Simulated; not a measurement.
# VO3La, HSE06: a self-consistent calculation at fixed positions

Program: an electronic-structure code (development build), plane waves with its own PAW datasets. The cell is a known structure type with other elements put in, at an estimated volume. It was generated, and needn't be a real material.

## Input

Lengths are in Å, energies in eV and positions fractional. Keys for the starting density, mixing and convergence are left out.

```yaml
crystal:
  lattice:
    - [3.91592323, 0.0, 0.0]
    - [0.0, 3.91592323, 0.0]
    - [0.0, 0.0, 3.91592323]
  atoms:
    - { symbol: V, position: [0.5, 0.5, 0.5], spin: 2.0 }
    - { symbol: O, position: [0.5, 0.5, 0.0], spin: 0.0 }
    - { symbol: O, position: [0.0, 0.5, 0.5], spin: 0.0 }
    - { symbol: O, position: [0.5, 0.0, 0.5], spin: 0.0 }
    - { symbol: La, position: [0.0, 0.0, 0.0], spin: 0.0 }
kpoints:
  mp_grid: { grid: [5, 5, 5], shift: [0, 0, 0] }
magnetization:
  spin_polarized: true
scf:
  occupations: { method: cold, width: 0.0171 }
hamiltonian:
  pseudopotentials: { kind: paw }
  xc: hse06
basis:
  ecutwfc: 420
```

## Result

- Free energy: -10875.2038 eV per cell, -2175.0408 eV per atom (its zero depends on the PAW datasets)
- Energy extrapolated to zero smearing: -10875.2038 eV per cell
- Valence electrons: 42
- k-points at the start of the run: 10
- Spin: collinear
- Total spin moment of the cell: about 2.0 μB

Electrons near each atom are the smooth valence density's integral over a sphere (radii in Å: V 1.40, O 0.95, La 1.40). The spheres may overlap, only waves up to 11 Å⁻¹ are summed, and the values aren't ionic charges. The spin moments are the program's own, from other spheres that don't overlap.

| Atom | Electrons | Spin moment, μB |
|---|---|---|
| V 1 | 13.27 | 1.47 |
| O 2 | 5.78 | 0.02 |
| O 3 | 5.78 | 0.02 |
| O 4 | 5.78 | 0.02 |
| La 5 | 8.01 | 0.02 |

Long-wave Fourier components of the smooth valence density, as the integral over the cell of the density times exp(-iG·r), in electrons:

| h k l | d, Å | Re | Im |
|---|---|---|---|
| 0 0 1 | 3.916 | -9.14 | 0.00 |
| 0 1 0 | 3.916 | -9.14 | 0.00 |
| 1 0 0 | 3.916 | -9.14 | 0.00 |
| 0 1 1 | 2.769 | 6.96 | 0.00 |
| 0 1 -1 | 2.769 | 6.85 | 0.00 |
| 1 0 1 | 2.769 | 6.85 | 0.00 |
| 1 0 -1 | 2.769 | 6.96 | 0.00 |
| 1 1 0 | 2.769 | 6.85 | 0.00 |
| 1 -1 0 | 2.769 | 6.96 | 0.00 |
| 1 1 1 | 2.261 | 6.34 | 0.00 |
| 1 1 -1 | 2.261 | 6.34 | 0.00 |
| 1 -1 1 | 2.261 | 6.34 | 0.00 |
| 1 -1 -1 | 2.261 | 6.25 | 0.00 |
| 0 0 2 | 1.958 | 15.7 | 0.00 |

This state isn't known to be the ground state. A hybrid can settle in a wrong state on a partly filled d or f shell, so these values are doubtful.
